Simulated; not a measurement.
# EuN, PBE: a self-consistent calculation at fixed positions

Program: an electronic-structure code (development build), plane waves with its own PAW datasets. The cell matches entry 9008631 of the Crystallography Open Database, at 0.971 times its volume per atom.

## Input

Lengths are in Å, energies in eV and positions fractional. Keys for the starting density, mixing and convergence are left out.

```yaml
crystal:
  lattice:
    - [0.0, 2.48245, 2.48245]
    - [2.48245, 0.0, 2.48245]
    - [2.48245, 2.48245, 0.0]
  atoms:
    - { symbol: Eu, position: [0.0, 0.0, 0.0] }
    - { symbol: "N", position: [0.5, 0.5, 0.5] }
kpoints:
  mp_grid: { grid: [6, 6, 6], shift: [0.0, 0.0, 0.0] }
magnetization:
  spin_polarized: false
scf:
  occupations: { method: fermi_dirac }
  lower_state_search: "off"
hamiltonian:
  pseudopotentials: { kind: paw }
  xc: pbe
basis:
  ecutwfc: 420
```

## Result

- Free energy: -9146.7002 eV per cell, -4573.3501 eV per atom (its zero depends on the PAW datasets)
- Energy extrapolated to zero smearing: -9146.3434 eV per cell
- Valence electrons: 22
- k-points at the start of the run: 16
- Spin: not polarised

Electrons near each atom are the smooth valence density's integral over a sphere (radii in Å: Eu 1.40, N 1.02). The spheres may overlap, only waves up to 11 Å⁻¹ are summed, and the values aren't ionic charges.

| Atom | Electrons |
|---|---|
| Eu 1 | 14.87 |
| N 2 | 4.76 |

Long-wave Fourier components of the smooth valence density, as its integral over the cell times exp(-iG·r), in electrons:

| h k l | d, Å | Re | Im |
|---|---|---|---|
| 0 0 1 | 2.866 | 5.86 | 0.00 |
| 0 1 0 | 2.866 | 5.86 | 0.00 |
| 1 0 0 | 2.866 | 5.86 | 0.00 |
| 1 1 1 | 2.866 | 5.86 | 0.00 |
| 0 1 1 | 2.482 | 10.8 | 0.00 |
| 1 0 1 | 2.482 | 10.8 | 0.00 |
| 1 1 0 | 2.482 | 10.8 | 0.00 |
| 0 1 -1 | 1.755 | 6.08 | 0.00 |
| 1 0 -1 | 1.755 | 6.08 | 0.00 |
| 1 1 2 | 1.755 | 6.08 | 0.00 |
| 1 -1 0 | 1.755 | 6.08 | 0.00 |
| 1 2 1 | 1.755 | 6.08 | 0.00 |
| 2 1 1 | 1.755 | 6.08 | 0.00 |
| 0 1 2 | 1.497 | 2.17 | 0.00 |

This state isn't known to be the ground state.
